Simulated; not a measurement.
# Sc3Lu3Pb3, PBE: a self-consistent calculation at fixed positions

Program: an electronic-structure code (development build), plane waves with its own PAW datasets. The cell is a known structure type with other elements put in, then strained and with its atoms displaced. It was generated, and needn't be a real material.

## Input

Lengths are in Å, energies in eV and positions fractional. Keys for the starting density, mixing and convergence are left out.

```yaml
crystal:
  lattice:
    - [2.64928, 4.557338, -0.001043]
    - [-2.629812, 4.546098, 0.014071]
    - [-0.033562, 0.016702, 11.713855]
  atoms:
    - { symbol: Sc, position: [0.002807, 0.002726, 0.34562] }
    - { symbol: Sc, position: [0.034146, 0.97759, 0.664985] }
    - { symbol: Sc, position: [0.95734, 0.050301, 0.003824] }
    - { symbol: Lu, position: [0.320028, 0.34375, 0.18171] }
    - { symbol: Lu, position: [0.365361, 0.305963, 0.8089] }
    - { symbol: Lu, position: [0.688592, 0.693359, 0.500432] }
    - { symbol: Pb, position: [0.713374, 0.673534, 0.172451] }
    - { symbol: Pb, position: [0.711807, 0.669246, 0.865862] }
    - { symbol: Pb, position: [0.302051, 0.279792, 0.49451] }
kpoints:
  mp_grid: { grid: [4, 4, 2], shift: [0.0, 0.5, 0.5] }
magnetization:
  spin_polarized: false
scf:
  occupations: { method: methfessel_paxton, width: 0.035 }
  lower_state_search: "off"
hamiltonian:
  pseudopotentials: { kind: paw }
  xc: pbe
basis:
  ecutwfc: 420
```

## Result

- Free energy: -86322.8994 eV per cell, -9591.4333 eV per atom (its zero depends on the PAW datasets)
- Energy extrapolated to zero smearing: -86322.8988 eV per cell
- Valence electrons: 150
- k-points at the start of the run: 16
- Spin: not polarised

Electrons near each atom are the smooth valence density's integral over a sphere (radii in Å: Sc 1.40, Lu 1.40, Pb 1.40). The spheres may overlap, only waves up to 11 Å⁻¹ are summed, and the values aren't ionic charges.

| Atom | Electrons |
|---|---|
| Sc 1 | 9.31 |
| Sc 2 | 9.30 |
| Sc 3 | 9.25 |
| Lu 4 | 22.79 |
| Lu 5 | 22.76 |
| Lu 6 | 22.87 |
| Pb 7 | 12.15 |
| Pb 8 | 12.10 |
| Pb 9 | 12.20 |

Long-wave Fourier components of the smooth valence density, as its integral over the cell times exp(-iG·r), in electrons:

| h k l | d, Å | Re | Im |
|---|---|---|---|
| 0 0 1 | 11.714 | -4.39 | -1.54 |
| 0 0 2 | 5.857 | -3.46 | 0.88 |
| 1 0 0 | 4.575 | -14.2 | -4.26 |
| 0 1 0 | 4.558 | -13.3 | -10.6 |
| 1 1 0 | 4.552 | -35.6 | 11.9 |
| 1 0 -1 | 4.267 | -0.95 | -3.72 |
| 0 1 1 | 4.257 | -2.49 | -11.7 |
| 1 0 1 | 4.257 | -1.29 | -12.6 |
| 1 1 1 | 4.247 | 5.71 | 16.9 |
| 0 1 -1 | 4.239 | -6.86 | -20.2 |
| 1 1 -1 | 4.239 | 7.81 | 12.6 |
| 0 0 3 | 3.905 | -59.8 | 0.41 |
| 1 0 -2 | 3.612 | 12.1 | 30.1 |
| 0 1 2 | 3.608 | 7.52 | 26.8 |

This state isn't known to be the ground state.
